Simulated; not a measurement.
# Er2Mn2P2F2, r2SCAN: a self-consistent calculation at fixed positions

Program: an electronic-structure code (development build), plane waves with its own PAW datasets. The cell is a known structure type with other elements put in, then strained and with its atoms displaced. It was generated, and needn't be a real material.

## Input

Lengths are in Å, energies in eV and positions fractional. Keys for the starting density, mixing and convergence are left out.

```yaml
crystal:
  lattice:
    - [3.857608, -0.098232, 0.039689]
    - [-0.098232, 3.838261, 0.046274]
    - [0.088165, 0.102795, 8.575321]
  atoms:
    - { symbol: Er, position: [0.515351, 0.99164, 0.155718] }
    - { symbol: Er, position: [0.004706, 0.478409, 0.828298] }
    - { symbol: Mn, position: [0.988347, 0.971935, 0.506984] }
    - { symbol: Mn, position: [0.523144, 0.503491, 0.498368] }
    - { symbol: P, position: [0.023537, 0.522392, 0.34165] }
    - { symbol: P, position: [0.486773, 0.992133, 0.65839] }
    - { symbol: F, position: [0.968507, 0.981566, 0.997289] }
    - { symbol: F, position: [0.471552, 0.483953, 0.998969] }
kpoints:
  mp_grid: { grid: [5, 5, 2], shift: [0.5, 0.5, 0.0] }
magnetization:
  spin_polarized: false
scf:
  occupations: { method: fermi_dirac, width: 0.0576 }
  lower_state_search: standard
hamiltonian:
  pseudopotentials: { kind: paw }
  xc: r2scan
basis:
  ecutwfc: 500
```

## Result

- Free energy: -35148.4975 eV per cell, -4393.5622 eV per atom (its zero depends on the PAW datasets)
- Energy extrapolated to zero smearing: -35148.2732 eV per cell
- Valence electrons: 98
- k-points at the start of the run: 26
- Spin: not polarised

Electrons near each atom are the smooth valence density's integral over a sphere (radii in Å: Er 1.40, Mn 1.40, P 1.39, F 0.96). The spheres may overlap, only waves up to 11 Å⁻¹ are summed, and the values aren't ionic charges.

| Atom | Electrons |
|---|---|
| Er 1 | 19.98 |
| Er 2 | 19.94 |
| Mn 3 | 14.87 |
| Mn 4 | 14.85 |
| P 5 | 4.83 |
| P 6 | 4.89 |
| F 7 | 6.79 |
| F 8 | 6.78 |

Long-wave Fourier components of the smooth valence density, as its integral over the cell times exp(-iG·r), in electrons:

| h k l | d, Å | Re | Im |
|---|---|---|---|
| 0 0 1 | 8.572 | 1.38 | 1.71 |
| 0 0 2 | 4.286 | 18.3 | -2.19 |
| 1 0 0 | 3.853 | 0.12 | 3.17 |
| 0 1 0 | 3.834 | -0.04 | 1.63 |
| 1 0 1 | 3.543 | 0.10 | 22.5 |
| 0 1 1 | 3.532 | 4.32 | -25.4 |
| 1 0 -1 | 3.486 | -2.96 | -25.3 |
| 0 1 -1 | 3.468 | -1.10 | 19.4 |
| 1 0 2 | 2.897 | -0.79 | 29.2 |
| 0 1 2 | 2.893 | 4.54 | -26.1 |
| 0 0 3 | 2.857 | -34.1 | -2.83 |
| 1 0 -2 | 2.835 | -4.18 | -24.2 |
| 0 1 -2 | 2.823 | -0.06 | 30.9 |
| 1 -1 0 | 2.790 | -0.27 | 2.89 |

This state isn't known to be the ground state.
